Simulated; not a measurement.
# SbNaSe6, PBE: a self-consistent calculation at fixed positions

Program: an electronic-structure code (development build), plane waves with its own PAW datasets. The cell is a known structure type with other elements put in, then strained and with its atoms displaced. It was generated, and needn't be a real material.

## Input

Lengths are in Å, energies in eV and positions fractional. Keys for the starting density, mixing and convergence are left out.

```yaml
crystal:
  lattice:
    - [-0.027151, 5.077655, 5.116248]
    - [5.149628, 0.010042, 5.079055]
    - [5.172313, 5.063147, -0.012642]
  atoms:
    - { symbol: Sb, position: [0.997302, 0.008277, 0.012675] }
    - { symbol: Na, position: [0.547259, 0.465909, 0.504863] }
    - { symbol: Se, position: [0.753673, 0.236389, 0.237286] }
    - { symbol: Se, position: [0.250508, 0.740867, 0.207693] }
    - { symbol: Se, position: [0.242557, 0.790451, 0.748571] }
    - { symbol: Se, position: [0.801145, 0.233157, 0.781798] }
    - { symbol: Se, position: [0.23108, 0.21082, 0.759762] }
    - { symbol: Se, position: [0.761138, 0.824306, 0.232371] }
kpoints:
  mp_grid: { grid: [3, 3, 3], shift: [0.0, 0.5, 0.0] }
magnetization:
  spin_polarized: false
scf:
  occupations: { method: fermi_dirac }
  lower_state_search: "off"
hamiltonian:
  pseudopotentials: { kind: paw }
  xc: pbe
basis:
  ecutwfc: 420
```

## Result

- Free energy: -40776.7412 eV per cell, -5097.0927 eV per atom (its zero depends on the PAW datasets)
- Energy extrapolated to zero smearing: -40776.6293 eV per cell
- Valence electrons: 120
- k-points at the start of the run: 14
- Spin: not polarised

Electrons near each atom are the smooth valence density's integral over a sphere (radii in Å: Sb 1.40, Na 1.40, Se 1.40). The spheres may overlap, only waves up to 11 Å⁻¹ are summed, and the values aren't ionic charges.

| Atom | Electrons |
|---|---|
| Sb 1 | 14.41 |
| Na 2 | 8.36 |
| Se 3 | 15.02 |
| Se 4 | 15.00 |
| Se 5 | 14.84 |
| Se 6 | 15.21 |
| Se 7 | 15.06 |
| Se 8 | 15.19 |

Long-wave Fourier components of the smooth valence density, as its integral over the cell times exp(-iG·r), in electrons:

| h k l | d, Å | Re | Im |
|---|---|---|---|
| 1 0 0 | 5.935 | 13.2 | 1.93 |
| 0 0 1 | 5.913 | 14.7 | -0.49 |
| 1 1 1 | 5.894 | 29.8 | -1.82 |
| 0 1 0 | 5.878 | 20.2 | -3.79 |
| 0 1 1 | 5.174 | 45.9 | 1.74 |
| 1 1 0 | 5.104 | 49.4 | -3.09 |
| 1 0 1 | 5.065 | 48.8 | 2.92 |
| 1 0 -1 | 3.651 | -7.28 | -4.79 |
| 1 -1 0 | 3.621 | -7.19 | 3.83 |
| 1 1 2 | 3.618 | -3.39 | -3.89 |
| 1 2 1 | 3.616 | -0.75 | 5.46 |
| 2 1 1 | 3.604 | -1.56 | 0.95 |
| 0 1 -1 | 3.587 | -4.19 | 0.75 |
| 1 -1 -1 | 3.121 | -7.12 | 4.02 |

This state isn't known to be the ground state.
